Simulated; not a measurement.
# Cd2Rh4O8, PBE: a self-consistent calculation at fixed positions

Program: an electronic-structure code (development build), plane waves with its own PAW datasets. The cell matches entry 4329525 of the Crystallography Open Database, at 0.977 times its volume per atom.

## Input

Lengths are in Å, energies in eV and positions fractional. Keys for the starting density, mixing and convergence are left out.

```yaml
crystal:
  lattice:
    - [0.0, 4.326906, 4.326906]
    - [4.326906, 0.0, 4.326906]
    - [4.326906, 4.326906, 0.0]
  atoms:
    - { symbol: Cd, position: [0.0, 0.0, 0.0] }
    - { symbol: Cd, position: [0.25, 0.25, 0.25] }
    - { symbol: Rh, position: [0.625, 0.625, 0.625] }
    - { symbol: Rh, position: [0.125, 0.625, 0.625] }
    - { symbol: Rh, position: [0.625, 0.625, 0.125] }
    - { symbol: Rh, position: [0.625, 0.125, 0.625] }
    - { symbol: O, position: [0.3912, 0.3912, 0.3912] }
    - { symbol: O, position: [0.4236, 0.8588, 0.8588] }
    - { symbol: O, position: [0.3912, 0.3912, 0.8264] }
    - { symbol: O, position: [0.8588, 0.4236, 0.8588] }
    - { symbol: O, position: [0.8264, 0.3912, 0.3912] }
    - { symbol: O, position: [0.8588, 0.8588, 0.8588] }
    - { symbol: O, position: [0.3912, 0.8264, 0.3912] }
    - { symbol: O, position: [0.8588, 0.8588, 0.4236] }
kpoints:
  mp_grid: { grid: [4, 4, 4], shift: [0.0, 0.0, 0.0] }
magnetization:
  spin_polarized: false
scf:
  occupations: { method: fermi_dirac }
  lower_state_search: "off"
hamiltonian:
  pseudopotentials: { kind: paw }
  xc: pbe
basis:
  ecutwfc: 420
```

## Result

- Free energy: -46651.1983 eV per cell, -3332.2284 eV per atom (its zero depends on the PAW datasets)
- Energy extrapolated to zero smearing: -46651.1956 eV per cell
- Valence electrons: 156
- k-points at the start of the run: 8
- Spin: not polarised

Electrons near each atom are the smooth valence density's integral over a sphere (radii in Å: Cd 1.40, Rh 1.40, O 0.95). The spheres may overlap, only waves up to 11 Å⁻¹ are summed, and the values aren't ionic charges.

| Atom | Electrons |
|---|---|
| Cd 1 | 18.98 |
| Cd 2 | 18.98 |
| Rh 3 | 16.80 |
| Rh 4 | 16.80 |
| Rh 5 | 16.80 |
| Rh 6 | 16.80 |
| O 7 | 5.72 |
| O 8 | 5.72 |
| O 9 | 5.72 |
| O 10 | 5.72 |
| O 11 | 5.72 |
| O 12 | 5.72 |
| O 13 | 5.72 |
| O 14 | 5.72 |

Long-wave Fourier components of the smooth valence density, as its integral over the cell times exp(-iG·r), in electrons:

| h k l | d, Å | Re | Im |
|---|---|---|---|
| 0 0 1 | 4.996 | -7.59 | 7.59 |
| 0 1 0 | 4.996 | -7.59 | 7.59 |
| 1 0 0 | 4.996 | -7.59 | 7.59 |
| 1 1 1 | 4.996 | -7.59 | -7.59 |
| 1 2 1 | 3.060 | 28.6 | 0.00 |
| 2 1 1 | 3.060 | 28.6 | 0.00 |
| 0 1 -1 | 3.060 | 28.6 | 0.00 |
| 1 0 -1 | 3.060 | 28.6 | 0.00 |
| 1 1 2 | 3.060 | 28.6 | 0.00 |
| 1 -1 0 | 3.060 | 28.6 | 0.00 |
| 0 1 2 | 2.609 | 24.3 | 24.3 |
| 0 2 1 | 2.609 | 24.3 | 24.3 |
| 1 0 2 | 2.609 | 24.3 | 24.3 |
| 1 2 2 | 2.609 | 24.3 | -24.3 |

This state isn't known to be the ground state.
